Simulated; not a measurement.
# GaPt, r2SCAN with spin-orbit coupling: a self-consistent calculation at fixed positions

Program: an electronic-structure code (development build), plane waves with its own PAW datasets. The cell is a known structure type with other elements put in, at an estimated volume. It was generated, and needn't be a real material.

## Input

Lengths are in Å, energies in eV and positions fractional. Keys for the starting density, mixing and convergence are left out.

```yaml
crystal:
  lattice:
    - [3.061798, 0.0, 0.0]
    - [0.0, 3.061798, 0.0]
    - [0.0, 0.0, 3.061798]
  atoms:
    - { symbol: Ga, position: [0.0, 0.0, 0.0] }
    - { symbol: Pt, position: [0.5, 0.5, 0.5] }
kpoints:
  mp_grid: { grid: [6, 6, 6], shift: [0.0, 0.0, 0.0] }
magnetization:
  noncollinear: true
  spin_orbit: true
scf:
  occupations: { method: fermi_dirac }
hamiltonian:
  pseudopotentials: { kind: paw_fr }
  xc: r2scan
basis:
  ecutwfc: 500
```

## Result

- Free energy: -16300.6031 eV per cell, -8150.3015 eV per atom (its zero depends on the PAW datasets)
- Energy extrapolated to zero smearing: -16300.5869 eV per cell
- Valence electrons: 31
- k-points at the start of the run: 20
- Spin: spinor wavefunctions, with every site's spin moment under 0.01 μB

Electrons near each atom are the smooth valence density's integral over a sphere (radii in Å: Ga 1.40, Pt 1.40). The spheres may overlap, only waves up to 11 Å⁻¹ are summed, and the values aren't ionic charges.

| Atom | Electrons |
|---|---|
| Ga 1 | 12.26 |
| Pt 2 | 17.26 |

Long-wave Fourier components of the smooth valence density, as the integral over the cell of the density times exp(-iG·r), in electrons:

| h k l | d, Å | Re | Im |
|---|---|---|---|
| 0 0 1 | 3.062 | -1.93 | 0.00 |
| 0 1 0 | 3.062 | -1.93 | 0.00 |
| 1 0 0 | 3.062 | -1.93 | 0.00 |
| 0 1 1 | 2.165 | 14.6 | 0.00 |
| 0 1 -1 | 2.165 | 14.6 | 0.00 |
| 1 0 1 | 2.165 | 14.6 | 0.00 |
| 1 0 -1 | 2.165 | 14.6 | 0.00 |
| 1 1 0 | 2.165 | 14.6 | 0.00 |
| 1 -1 0 | 2.165 | 14.6 | 0.00 |
| 1 1 1 | 1.768 | 1.28 | 0.00 |
| 1 1 -1 | 1.768 | 1.28 | 0.00 |
| 1 -1 1 | 1.768 | 1.28 | 0.00 |
| 1 -1 -1 | 1.768 | 1.28 | 0.00 |
| 0 0 2 | 1.531 | 9.04 | 0.00 |

This state isn't known to be the ground state.
